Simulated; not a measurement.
# Eu2Zn2, PBE: a self-consistent calculation at fixed positions

Program: an electronic-structure code (development build), plane waves with its own PAW datasets. The cell matches entry 1524569 of the Crystallography Open Database, at 1.018 times its volume per atom.

## Input

Lengths are in Å, energies in eV and positions fractional. Keys for the starting density, mixing and convergence are left out.

```yaml
crystal:
  lattice:
    - [3.83108161, 0.0, 0.0]
    - [0.0, 3.83108161, 0.0]
    - [0.0, 0.0, 7.66216321]
  atoms:
    - { symbol: Eu, position: [0.0, 0.0, 0.0] }
    - { symbol: Eu, position: [0.0, 0.0, 0.5] }
    - { symbol: Zn, position: [0.5, 0.5, 0.25] }
    - { symbol: Zn, position: [0.5, 0.5, 0.75] }
kpoints:
  mp_grid: { grid: [5, 5, 3], shift: [0.5, 0.5, 0.5] }
magnetization:
  spin_polarized: true
scf:
  occupations: { method: fermi_dirac }
hamiltonian:
  pseudopotentials: { kind: paw }
  xc: pbe
basis:
  ecutwfc: 420
```

## Result

- Free energy: -24172.2079 eV per cell, -6043.0520 eV per atom (its zero depends on the PAW datasets)
- Energy extrapolated to zero smearing: -24172.1178 eV per cell
- Valence electrons: 58
- k-points at the start of the run: 38 (the crystal's symmetry wasn't imposed)
- Spin: collinear
- Total spin moment of the cell: about 0.0 μB

Electrons near each atom are the smooth valence density's integral over a sphere (radii in Å: Eu 1.40, Zn 1.40). The spheres may overlap, only waves up to 11 Å⁻¹ are summed, and the values aren't ionic charges. The spin moments are the program's own, from other spheres that don't overlap.

| Atom | Electrons | Spin moment, μB |
|---|---|---|
| Eu 1 | 14.78 | -6.79 |
| Eu 2 | 14.78 | 6.79 |
| Zn 3 | 11.04 | 0.00 |
| Zn 4 | 11.04 | 0.00 |

Long-wave Fourier components of the smooth valence density, as its integral over the cell times exp(-iG·r), in electrons:

| h k l | d, Å | Re | Im |
|---|---|---|---|
| 0 1 0 | 3.831 | 4.20 | 0.00 |
| 1 0 0 | 3.831 | 4.20 | 0.00 |
| 0 0 2 | 3.831 | 4.18 | 0.00 |
| 1 1 0 | 2.709 | 33.5 | 0.00 |
| 1 -1 0 | 2.709 | 33.5 | 0.00 |
| 0 1 2 | 2.709 | 33.5 | 0.00 |
| 0 1 -2 | 2.709 | 33.5 | 0.00 |
| 1 0 2 | 2.709 | 33.5 | 0.00 |
| 1 0 -2 | 2.709 | 33.5 | 0.00 |
| 1 1 2 | 2.212 | 0.41 | 0.00 |
| 1 1 -2 | 2.212 | 0.41 | 0.00 |
| 1 -1 2 | 2.212 | 0.41 | 0.00 |
| 1 -1 -2 | 2.212 | 0.41 | 0.00 |
| 0 2 0 | 1.915 | 23.5 | 0.00 |

This state isn't known to be the ground state.
